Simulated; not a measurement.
# Pd2F4, r2SCAN +U with spin-orbit coupling: a self-consistent calculation at fixed positions

Program: an electronic-structure code (development build), plane waves with its own PAW datasets. The cell is a known structure type with other elements put in, at an estimated volume. It was generated, and needn't be a real material.

## Input

Lengths are in Å, energies in eV and positions fractional. Keys for the starting density, mixing and convergence are left out.

```yaml
crystal:
  lattice:
    - [5.0621674, 0.0, 0.0]
    - [0.0, 5.0621674, 0.0]
    - [0.0, 0.0, 3.32762423]
  atoms:
    - { symbol: Pd, position: [0.0, 0.0, 0.0] }
    - { symbol: Pd, position: [0.5, 0.5, 0.5] }
    - { symbol: F, position: [0.304, 0.304, 0.0] }
    - { symbol: F, position: [0.696, 0.696, 0.0] }
    - { symbol: F, position: [0.804, 0.196, 0.5] }
    - { symbol: F, position: [0.196, 0.804, 0.5] }
kpoints:
  mp_grid: { grid: [4, 4, 5], shift: [0.5, 0.5, 0.5] }
magnetization:
  noncollinear: true
  spin_orbit: true
scf:
  occupations: { method: fermi_dirac, width: 0.0704 }
hamiltonian:
  pseudopotentials: { kind: paw_fr }
  xc: r2scan
  hubbard:
    projectors: all-electron-ortho-atomic
    sites: [{ species: Pd, l: d, u_eff: 3.08 }]
    double_counting: amf
basis:
  ecutwfc: 500
```

## Result

- Free energy: -17192.8403 eV per cell, -2865.4734 eV per atom (its zero depends on the PAW datasets)
- Energy extrapolated to zero smearing: -17192.8393 eV per cell
- Valence electrons: 64
- k-points at the start of the run: 9
- Spin: spinor wavefunctions, with every site's spin moment under 0.01 μB

Electrons near each atom are the smooth valence density's integral over a sphere (radii in Å: Pd 1.40, F 0.96). The spheres may overlap, only waves up to 11 Å⁻¹ are summed, and the values aren't ionic charges.

| Atom | Electrons |
|---|---|
| Pd 1 | 16.87 |
| Pd 2 | 16.87 |
| F 3 | 6.71 |
| F 4 | 6.71 |
| F 5 | 6.71 |
| F 6 | 6.71 |

Eigenvalues of the Hubbard occupation matrices (spin and orbital together):

- Pd 1 4d: 0.26 0.26 0.95 0.95 0.99 0.99 0.99 0.99 0.99 0.99
- Pd 2 4d: 0.26 0.26 0.95 0.95 0.99 0.99 0.99 0.99 0.99 0.99

Long-wave Fourier components of the smooth valence density, as its integral over the cell times exp(-iG·r), in electrons:

| h k l | d, Å | Re | Im |
|---|---|---|---|
| 1 1 0 | 3.579 | 28.3 | 0.00 |
| 1 -1 0 | 3.579 | 28.3 | 0.00 |
| 0 1 1 | 2.781 | 14.7 | 0.00 |
| 0 1 -1 | 2.781 | 14.7 | 0.00 |
| 1 0 1 | 2.781 | 14.7 | 0.00 |
| 1 0 -1 | 2.781 | 14.7 | 0.00 |
| 0 2 0 | 2.531 | 4.58 | 0.00 |
| 2 0 0 | 2.531 | 4.58 | 0.00 |
| 1 1 1 | 2.437 | -17.0 | 0.00 |
| 1 1 -1 | 2.437 | -17.0 | 0.00 |
| 1 -1 1 | 2.437 | 17.0 | 0.00 |
| 1 -1 -1 | 2.437 | 17.0 | 0.00 |
| 1 2 0 | 2.264 | 10.7 | 0.00 |
| 1 -2 0 | 2.264 | -10.7 | 0.00 |

A later search on this cell and these settings reached a state 347 meV per atom lower, so the state above isn't the ground state.
